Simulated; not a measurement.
# LuCsS2, a composed functional: a self-consistent calculation at fixed positions

Program: an electronic-structure code (development build), plane waves with its own PAW datasets. The cell is a known structure type with other elements put in, then strained and with its atoms displaced. It was generated, and needn't be a real material.

## Input

Lengths are in Å, energies in eV and positions fractional. Keys for the starting density, mixing and convergence are left out.

```yaml
crystal:
  lattice:
    - [3.921371, 0.006043, -0.009547]
    - [-1.955452, 3.432134, 0.016448]
    - [-1.976902, 1.167392, 7.462583]
  atoms:
    - { symbol: Lu, position: [0.505232, 0.501226, 0.506509] }
    - { symbol: Cs, position: [0.014109, 0.001349, 0.010737] }
    - { symbol: S, position: [0.240554, 0.771384, 0.699148] }
    - { symbol: S, position: [0.786122, 0.25499, 0.300584] }
kpoints:
  mp_grid: { grid: [5, 5, 3], shift: [0.5, 0.0, 0.5] }
magnetization:
  spin_polarized: false
scf:
  occupations: { method: fermi_dirac, width: 0.0315 }
  lower_state_search: "off"
hamiltonian:
  pseudopotentials: { kind: paw }
  xc: { exchange: rpw86, correlation: lda }
basis:
  ecutwfc: 420
```

## Result

- Free energy: -22547.5991 eV per cell, -5636.8998 eV per atom (its zero depends on the PAW datasets)
- Energy extrapolated to zero smearing: -22547.5991 eV per cell
- Valence electrons: 46
- k-points at the start of the run: 38
- Spin: not polarised

Electrons near each atom are the smooth valence density's integral over a sphere (radii in Å: Lu 1.40, Cs 1.40, S 1.32). The spheres may overlap, only waves up to 11 Å⁻¹ are summed, and the values aren't ionic charges.

| Atom | Electrons |
|---|---|
| Lu 1 | 22.84 |
| Cs 2 | 6.79 |
| S 3 | 5.54 |
| S 4 | 5.53 |

Long-wave Fourier components of the smooth valence density, as its integral over the cell times exp(-iG·r), in electrons:

| h k l | d, Å | Re | Im |
|---|---|---|---|
| 0 0 1 | 7.454 | -19.1 | 0.44 |
| 0 0 2 | 3.727 | 17.3 | -2.14 |
| 0 1 0 | 3.392 | -14.2 | 0.08 |
| 1 0 0 | 3.371 | -13.6 | 0.19 |
| 1 -1 -1 | 3.366 | -13.7 | -0.34 |
| 0 1 1 | 3.290 | 15.4 | -0.64 |
| 1 0 -1 | 3.263 | 15.3 | 0.60 |
| 1 -1 0 | 3.247 | 15.2 | -0.72 |
| 0 1 -1 | 2.918 | 24.7 | 0.30 |
| 1 -1 -2 | 2.915 | 24.5 | 1.09 |
| 1 0 1 | 2.910 | 24.3 | -2.07 |
| 0 1 2 | 2.733 | -11.2 | 0.90 |
| 1 0 -2 | 2.713 | -11.6 | -0.89 |
| 1 -1 1 | 2.697 | -11.5 | 0.73 |

This state isn't known to be the ground state.
